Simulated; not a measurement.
# H4Ce8Co4, r2SCAN: a self-consistent calculation at fixed positions

Program: an electronic-structure code (development build), plane waves with its own PAW datasets. The cell is a known structure type with other elements put in, at an estimated volume. It was generated, and needn't be a real material.

## Input

Lengths are in Å, energies in eV and positions fractional. Keys for the starting density, mixing and convergence are left out.

```yaml
crystal:
  lattice:
    - [0.0, 5.33800991, 5.33800991]
    - [5.33800991, 0.0, 5.33800991]
    - [5.33800991, 5.33800991, 0.0]
  atoms:
    - { symbol: H, position: [0.0, 0.0, 0.0] }
    - { symbol: H, position: [0.5, 0.0, 0.0] }
    - { symbol: H, position: [0.0, 0.0, 0.5] }
    - { symbol: H, position: [0.0, 0.5, 0.0] }
    - { symbol: Ce, position: [0.25, 0.25, 0.25] }
    - { symbol: Ce, position: [0.25, 0.75, 0.75] }
    - { symbol: Ce, position: [0.25, 0.25, 0.75] }
    - { symbol: Ce, position: [0.75, 0.25, 0.75] }
    - { symbol: Ce, position: [0.75, 0.25, 0.25] }
    - { symbol: Ce, position: [0.75, 0.75, 0.75] }
    - { symbol: Ce, position: [0.25, 0.75, 0.25] }
    - { symbol: Ce, position: [0.75, 0.75, 0.25] }
    - { symbol: Co, position: [0.5, 0.5, 0.5] }
    - { symbol: Co, position: [0.0, 0.5, 0.5] }
    - { symbol: Co, position: [0.5, 0.5, 0.0] }
    - { symbol: Co, position: [0.5, 0.0, 0.5] }
kpoints:
  mp_grid: { grid: [3, 3, 3], shift: [0.0, 0.0, 0.0] }
magnetization:
  spin_polarized: false
scf:
  occupations: { method: fermi_dirac }
  lower_state_search: standard
hamiltonian:
  pseudopotentials: { kind: paw }
  xc: r2scan
basis:
  ecutwfc: 500
```

## Result

- Free energy: -73309.5974 eV per cell, -4581.8498 eV per atom (its zero depends on the PAW datasets)
- Energy extrapolated to zero smearing: -73309.0458 eV per cell
- Valence electrons: 168
- k-points at the start of the run: 4
- Spin: not polarised

Electrons near each atom are the smooth valence density's integral over a sphere (radii in Å: H 0.66, Ce 1.40, Co 1.39). The spheres may overlap, only waves up to 11 Å⁻¹ are summed, and the values aren't ionic charges.

| Atom | Electrons |
|---|---|
| H 1 | 0.63 |
| H 2 | 0.63 |
| H 3 | 0.63 |
| H 4 | 0.63 |
| Ce 5 | 9.46 |
| Ce 6 | 9.46 |
| Ce 7 | 9.46 |
| Ce 8 | 9.46 |
| Ce 9 | 9.46 |
| Ce 10 | 9.46 |
| Ce 11 | 9.46 |
| Ce 12 | 9.46 |
| Co 13 | 17.05 |
| Co 14 | 17.05 |
| Co 15 | 17.05 |
| Co 16 | 17.05 |

Long-wave Fourier components of the smooth valence density, as its integral over the cell times exp(-iG·r), in electrons:

| h k l | d, Å | Re | Im |
|---|---|---|---|
| 0 0 1 | 6.164 | -29.9 | 0.00 |
| 0 1 0 | 6.164 | -29.9 | 0.00 |
| 1 0 0 | 6.164 | -29.9 | 0.00 |
| 1 1 1 | 6.164 | 29.9 | 0.00 |
| 0 1 -1 | 3.775 | 0.04 | 0.00 |
| 1 0 -1 | 3.775 | 0.04 | 0.00 |
| 1 1 2 | 3.775 | -0.04 | 0.00 |
| 1 2 1 | 3.775 | -0.04 | 0.00 |
| 1 -1 0 | 3.775 | 0.04 | 0.00 |
| 2 1 1 | 3.775 | -0.04 | 0.00 |
| 0 1 2 | 3.219 | -24.9 | 0.00 |
| 0 2 1 | 3.219 | -24.9 | 0.00 |
| 1 0 2 | 3.219 | -24.9 | 0.00 |
| 1 1 -1 | 3.219 | 24.9 | 0.00 |

This state isn't known to be the ground state.
